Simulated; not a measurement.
# SrAlGeO, BLYP: a self-consistent calculation at fixed positions

Program: an electronic-structure code (development build), plane waves with its own PAW datasets. The cell is a known structure type with other elements put in, then strained and with its atoms displaced. It was generated, and needn't be a real material.

## Input

Lengths are in Å, energies in eV and positions fractional. Keys for the starting density, mixing and convergence are left out.

```yaml
crystal:
  lattice:
    - [2.143947, 3.667533, 0.001014]
    - [-2.123798, 3.6559, 0.020477]
    - [-0.023366, 0.014896, 5.082607]
  atoms:
    - { symbol: Sr, position: [0.002596, 0.002956, 0.990618] }
    - { symbol: Al, position: [0.689093, 0.673725, 0.557677] }
    - { symbol: Ge, position: [0.315784, 0.337212, 0.449136] }
    - { symbol: O, position: [0.677397, 0.665437, 0.841978] }
kpoints:
  mp_grid: { grid: [5, 5, 4], shift: [0.0, 0.5, 0.0] }
magnetization:
  spin_polarized: false
scf:
  occupations: { method: fermi_dirac }
  lower_state_search: "off"
hamiltonian:
  pseudopotentials: { kind: paw }
  xc: blyp
basis:
  ecutwfc: 420
```

## Result

- Free energy: -8973.1234 eV per cell, -2243.2808 eV per atom (its zero depends on the PAW datasets)
- Energy extrapolated to zero smearing: -8973.0684 eV per cell
- Valence electrons: 33
- k-points at the start of the run: 51
- Spin: not polarised

Electrons near each atom are the smooth valence density's integral over a sphere (radii in Å: Sr 1.40, Al 1.40, Ge 1.40, O 0.95). The spheres may overlap, only waves up to 11 Å⁻¹ are summed, and the values aren't ionic charges.

| Atom | Electrons |
|---|---|
| Sr 1 | 8.05 |
| Al 2 | 4.29 |
| Ge 3 | 13.14 |
| O 4 | 5.91 |

Long-wave Fourier components of the smooth valence density, as its integral over the cell times exp(-iG·r), in electrons:

| h k l | d, Å | Re | Im |
|---|---|---|---|
| 0 0 1 | 5.082 | -2.88 | 1.81 |
| 1 0 0 | 3.696 | -1.24 | -4.50 |
| 0 1 0 | 3.678 | -2.98 | -4.05 |
| 1 1 0 | 3.662 | -3.97 | 3.65 |
| 1 0 -1 | 2.996 | 13.8 | 10.5 |
| 0 1 1 | 2.995 | 2.27 | 9.39 |
| 1 0 1 | 2.982 | 0.94 | 9.94 |
| 1 1 1 | 2.979 | 14.7 | -9.72 |
| 0 1 -1 | 2.965 | 14.3 | 9.72 |
| 1 1 -1 | 2.963 | 2.90 | -9.23 |
| 0 0 2 | 2.541 | 9.26 | 9.34 |
| 1 -1 0 | 2.134 | 13.5 | 0.76 |
| 2 1 0 | 2.124 | 13.4 | 0.91 |
| 1 2 0 | 2.114 | 13.5 | 0.15 |

This state isn't known to be the ground state.
